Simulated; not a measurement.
# Cl4Ag2Si2, PBE: a self-consistent calculation at fixed positions

Program: an electronic-structure code (development build), plane waves with its own PAW datasets. The cell is a known structure type with other elements put in, at an estimated volume. It was generated, and needn't be a real material.

## Input

Lengths are in Å, energies in eV and positions fractional. Keys for the starting density, mixing and convergence are left out.

```yaml
crystal:
  lattice:
    - [4.601986, 3.654259, 0.0]
    - [4.601986, -3.654259, 0.0]
    - [0.0, 0.0, -5.536489]
  atoms:
    - { symbol: Cl, position: [0.6822, 0.9744, 0.76] }
    - { symbol: Cl, position: [0.3178, 0.0256, 0.26] }
    - { symbol: Cl, position: [0.9744, 0.6822, 0.24] }
    - { symbol: Cl, position: [0.0256, 0.3178, 0.74] }
    - { symbol: Ag, position: [0.5023, 0.5023, 0.0] }
    - { symbol: Ag, position: [0.4977, 0.4977, 0.5] }
    - { symbol: Si, position: [0.237, 0.763, 0.75] }
    - { symbol: Si, position: [0.763, 0.237, 0.25] }
kpoints:
  mp_grid: { grid: [3, 3, 3], shift: [0.5, 0.5, 0.0] }
magnetization:
  spin_polarized: false
scf:
  occupations: { method: fermi_dirac }
  lower_state_search: "off"
hamiltonian:
  pseudopotentials: { kind: paw }
  xc: pbe
basis:
  ecutwfc: 420
```

## Result

- Free energy: -20768.3193 eV per cell, -2596.0399 eV per atom (its zero depends on the PAW datasets)
- Energy extrapolated to zero smearing: -20768.2539 eV per cell
- Valence electrons: 74
- k-points at the start of the run: 8
- Spin: not polarised

Electrons near each atom are the smooth valence density's integral over a sphere (radii in Å: Cl 1.28, Ag 1.40, Si 1.40). The spheres may overlap, only waves up to 11 Å⁻¹ are summed, and the values aren't ionic charges.

| Atom | Electrons |
|---|---|
| Cl 1 | 6.05 |
| Cl 2 | 6.05 |
| Cl 3 | 6.05 |
| Cl 4 | 6.05 |
| Ag 5 | 18.12 |
| Ag 6 | 18.12 |
| Si 7 | 2.79 |
| Si 8 | 2.79 |

Long-wave Fourier components of the smooth valence density, as its integral over the cell times exp(-iG·r), in electrons:

| h k l | d, Å | Re | Im |
|---|---|---|---|
| 0 1 0 | 5.723 | -26.3 | 0.00 |
| 1 0 0 | 5.723 | -26.3 | 0.00 |
| 1 1 0 | 4.602 | 23.8 | 0.00 |
| 0 1 1 | 3.979 | 3.78 | 1.06 |
| 0 1 -1 | 3.979 | -3.78 | 1.06 |
| 1 0 1 | 3.979 | -3.78 | 1.06 |
| 1 0 -1 | 3.979 | 3.78 | 1.06 |
| 1 -1 0 | 3.654 | 21.0 | 0.00 |
| 1 1 1 | 3.539 | 0.00 | 0.09 |
| 1 1 -1 | 3.539 | 0.00 | 0.09 |
| 1 -1 1 | 3.050 | -13.6 | 0.00 |
| 1 -1 -1 | 3.050 | 13.6 | 0.00 |
| 0 2 0 | 2.862 | 24.7 | 0.00 |
| 2 0 0 | 2.862 | 24.7 | 0.00 |

This state isn't known to be the ground state.
